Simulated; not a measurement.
# Tl2Gd6Ge, PBE: a self-consistent calculation at fixed positions

Program: an electronic-structure code (development build), plane waves with its own PAW datasets. The cell is a known structure type with other elements put in, then strained and with its atoms displaced. It was generated, and needn't be a real material.

## Input

Lengths are in Å, energies in eV and positions fractional. Keys for the starting density, mixing and convergence are left out.

```yaml
crystal:
  lattice:
    - [8.463678, -0.012569, -0.004681]
    - [-4.242724, 7.297334, -0.078668]
    - [-0.002369, -0.047346, 4.291455]
  atoms:
    - { symbol: Tl, position: [0.684984, 0.350532, 0.476833] }
    - { symbol: Tl, position: [0.330629, 0.668218, 0.469215] }
    - { symbol: Gd, position: [0.767481, 0.985883, 0.512874] }
    - { symbol: Gd, position: [0.245634, 0.238741, 0.532271] }
    - { symbol: Gd, position: [0.962052, 0.725325, 0.489743] }
    - { symbol: Gd, position: [0.406229, 0.013427, 0.013502] }
    - { symbol: Gd, position: [0.585732, 0.590597, 0.970934] }
    - { symbol: Gd, position: [0.985763, 0.378621, 0.977953] }
    - { symbol: Ge, position: [0.981667, 0.970785, 0.015879] }
kpoints:
  mp_grid: { grid: [3, 3, 4], shift: [0.5, 0.5, 0.5] }
magnetization:
  spin_polarized: false
scf:
  occupations: { method: fermi_dirac }
  lower_state_search: "off"
hamiltonian:
  pseudopotentials: { kind: paw }
  xc: pbe
basis:
  ecutwfc: 420
```

## Result

- Free energy: -83138.1108 eV per cell, -9237.5679 eV per atom (its zero depends on the PAW datasets)
- Energy extrapolated to zero smearing: -83135.6370 eV per cell
- Valence electrons: 148
- k-points at the start of the run: 18
- Spin: not polarised

Electrons near each atom are the smooth valence density's integral over a sphere (radii in Å: Tl 1.40, Gd 1.40, Ge 1.40). The spheres may overlap, only waves up to 11 Å⁻¹ are summed, and the values aren't ionic charges.

| Atom | Electrons |
|---|---|
| Tl 1 | 11.50 |
| Tl 2 | 11.40 |
| Gd 3 | 15.92 |
| Gd 4 | 15.89 |
| Gd 5 | 15.94 |
| Gd 6 | 15.79 |
| Gd 7 | 15.84 |
| Gd 8 | 15.81 |
| Ge 9 | 13.11 |

Long-wave Fourier components of the smooth valence density, as its integral over the cell times exp(-iG·r), in electrons:

| h k l | d, Å | Re | Im |
|---|---|---|---|
| 1 -1 0 | 7.329 | 12.7 | -1.49 |
| 1 0 0 | 7.310 | 9.48 | 6.51 |
| 0 1 0 | 7.290 | 5.84 | 0.61 |
| 0 0 1 | 4.291 | -7.27 | 1.72 |
| 2 -1 0 | 4.232 | 2.80 | 4.46 |
| 1 -2 0 | 4.220 | 2.97 | -4.51 |
| 1 1 0 | 4.209 | -3.05 | -2.68 |
| 0 1 -1 | 3.734 | -2.00 | -0.26 |
| 1 0 -1 | 3.720 | -3.60 | -2.03 |
| 1 -1 1 | 3.719 | -6.32 | 5.20 |
| 1 -1 -1 | 3.687 | 0.06 | -4.26 |
| 1 0 1 | 3.681 | -4.32 | -1.49 |
| 2 -2 0 | 3.665 | 9.34 | 0.76 |
| 0 1 1 | 3.662 | 5.34 | -5.01 |

This state isn't known to be the ground state.
